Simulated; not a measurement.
# SrSnHGa, PBE0: a self-consistent calculation at fixed positions

Program: an electronic-structure code (development build), plane waves with its own PAW datasets. The cell is strained, with displaced atoms. It was generated, and needn't be a real material.

## Input

Lengths are in Å, energies in eV and positions fractional. Keys for the starting density, mixing and convergence are left out.

```yaml
crystal:
  lattice:
    - [4.578414, 0.119243, 0.040863]
    - [-2.18594, 3.731388, 0.065639]
    - [0.047319, 0.115089, 4.920068]
  atoms:
    - { symbol: Sr, position: [0.990992, 0.944893, 0.018264] }
    - { symbol: Sn, position: [0.357557, 0.652062, 0.473369] }
    - { symbol: H, position: [0.719775, 0.34761, 0.897659] }
    - { symbol: Ga, position: [0.692446, 0.315638, 0.606713] }
kpoints:
  mp_grid: { grid: [3, 3, 3], shift: [0, 0, 0] }
magnetization:
  spin_polarized: false
scf:
  occupations: { method: fermi_dirac }
hamiltonian:
  pseudopotentials: { kind: paw }
  xc: pbe0
basis:
  ecutwfc: 420
```

## Result

The hybrid ran on the mesh above. Its free energy and density were then corrected to a 5×5×4 mesh, by adding the change that a PBE run showed between the two meshes.

- Free energy: -13375.0665 eV per cell, -3343.7666 eV per atom (its zero depends on the PAW datasets)
- Valence electrons: 38
- k-points at the start of the run: 14
- Spin: not polarised

Electrons near each atom are the smooth valence density's integral over a sphere (radii in Å: Sr 1.40, Sn 1.40, H 0.66, Ga 1.40). The spheres may overlap, only waves up to 11 Å⁻¹ are summed, and the values aren't ionic charges.

| Atom | Electrons |
|---|---|
| Sr 1 | 8.02 |
| Sn 2 | 12.42 |
| H 3 | 0.77 |
| Ga 4 | 12.40 |

Long-wave Fourier components of the smooth valence density, as its integral over the cell times exp(-iG·r), in electrons:

| h k l | d, Å | Re | Im |
|---|---|---|---|
| 0 0 1 | 4.916 | -12.0 | 4.74 |
| 1 0 0 | 4.008 | -4.17 | 2.97 |
| 1 -1 0 | 3.826 | -5.01 | 0.12 |
| 0 1 0 | 3.784 | -4.77 | 0.04 |
| 1 0 1 | 3.167 | 5.61 | -1.18 |
| 0 1 1 | 3.067 | 18.6 | -1.20 |
| 1 0 -1 | 3.049 | 19.0 | 2.20 |
| 1 -1 -1 | 3.032 | 5.88 | -0.04 |
| 1 -1 1 | 3.006 | 16.8 | -8.92 |
| 0 1 -1 | 2.935 | 4.43 | 3.25 |
| 0 0 2 | 2.458 | 11.7 | -5.87 |
| 2 -1 0 | 2.287 | 16.1 | -6.62 |
| 1 1 0 | 2.260 | 16.9 | 0.20 |
| 1 -2 0 | 2.161 | 15.0 | -6.35 |

This state isn't known to be the ground state.
